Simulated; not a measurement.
# W2Li2O8Ni, PBE: a self-consistent calculation at fixed positions

Program: an electronic-structure code (development build), plane waves with its own PAW datasets. The cell is disordered. It was generated, and needn't be a real material.

## Input

Lengths are in Å, energies in eV and positions fractional. Keys for the starting density, mixing and convergence are left out.

```yaml
crystal:
  lattice:
    - [5.718754, 0.050588, -0.332918]
    - [-0.511459, 5.784794, 0.04368]
    - [0.345442, 0.769101, 4.331722]
  atoms:
    - { symbol: W, position: [0.380241, 0.919771, 0.392468] }
    - { symbol: W, position: [0.156254, 0.59125, 0.953155] }
    - { symbol: Li, position: [0.829799, 0.913053, 0.630951] }
    - { symbol: Li, position: [0.17768, 0.130339, 0.851093] }
    - { symbol: O, position: [0.478516, 0.303852, 0.094374] }
    - { symbol: O, position: [0.22943, 0.44723, 0.484647] }
    - { symbol: O, position: [0.548172, 0.083854, 0.813921] }
    - { symbol: O, position: [0.070726, 0.178103, 0.350223] }
    - { symbol: O, position: [0.542378, 0.781536, 0.958265] }
    - { symbol: O, position: [0.492573, 0.551644, 0.274851] }
    - { symbol: O, position: [0.024424, 0.666962, 0.43802] }
    - { symbol: O, position: [0.746825, 0.000754, 0.10298] }
    - { symbol: Ni, position: [0.82269, 0.350982, 0.645873] }
kpoints:
  mp_grid: { grid: [3, 3, 4], shift: [0.5, 0.0, 0.0] }
magnetization:
  spin_polarized: false
scf:
  occupations: { method: fermi_dirac }
  lower_state_search: "off"
hamiltonian:
  pseudopotentials: { kind: paw }
  xc: pbe
basis:
  ecutwfc: 420
```

## Result

- Free energy: -31530.4420 eV per cell, -2425.4186 eV per atom (its zero depends on the PAW datasets)
- Energy extrapolated to zero smearing: -31530.2501 eV per cell
- Valence electrons: 100
- k-points at the start of the run: 19
- Spin: not polarised

Electrons near each atom are the smooth valence density's integral over a sphere (radii in Å: W 1.40, Li 1.40, O 0.95, Ni 1.38). The spheres may overlap, only waves up to 11 Å⁻¹ are summed, and the values aren't ionic charges.

| Atom | Electrons |
|---|---|
| W 1 | 11.90 |
| W 2 | 11.92 |
| Li 3 | 3.11 |
| Li 4 | 3.07 |
| O 5 | 5.40 |
| O 6 | 5.47 |
| O 7 | 5.50 |
| O 8 | 5.43 |
| O 9 | 5.48 |
| O 10 | 5.45 |
| O 11 | 5.53 |
| O 12 | 5.41 |
| Ni 13 | 17.22 |

Long-wave Fourier components of the smooth valence density, as its integral over the cell times exp(-iG·r), in electrons:

| h k l | d, Å | Re | Im |
|---|---|---|---|
| 1 0 0 | 5.707 | -2.77 | -3.51 |
| 0 1 0 | 5.698 | -6.64 | -5.04 |
| 0 0 1 | 4.343 | -6.17 | 0.89 |
| 1 -1 0 | 4.215 | -25.1 | 9.60 |
| 1 1 0 | 3.871 | -0.53 | -1.11 |
| 0 1 1 | 3.792 | 12.1 | 1.25 |
| 1 0 1 | 3.519 | -24.8 | 7.37 |
| 1 0 -1 | 3.396 | 1.45 | -8.92 |
| 1 -1 -1 | 3.193 | 3.67 | 22.8 |
| 0 1 -1 | 3.193 | -4.64 | 11.0 |
| 1 1 1 | 3.124 | 1.40 | 16.2 |
| 1 -1 1 | 2.880 | 8.99 | -10.5 |
| 2 0 0 | 2.853 | 1.12 | 2.46 |
| 0 2 0 | 2.849 | 3.93 | 5.79 |

This state isn't known to be the ground state.
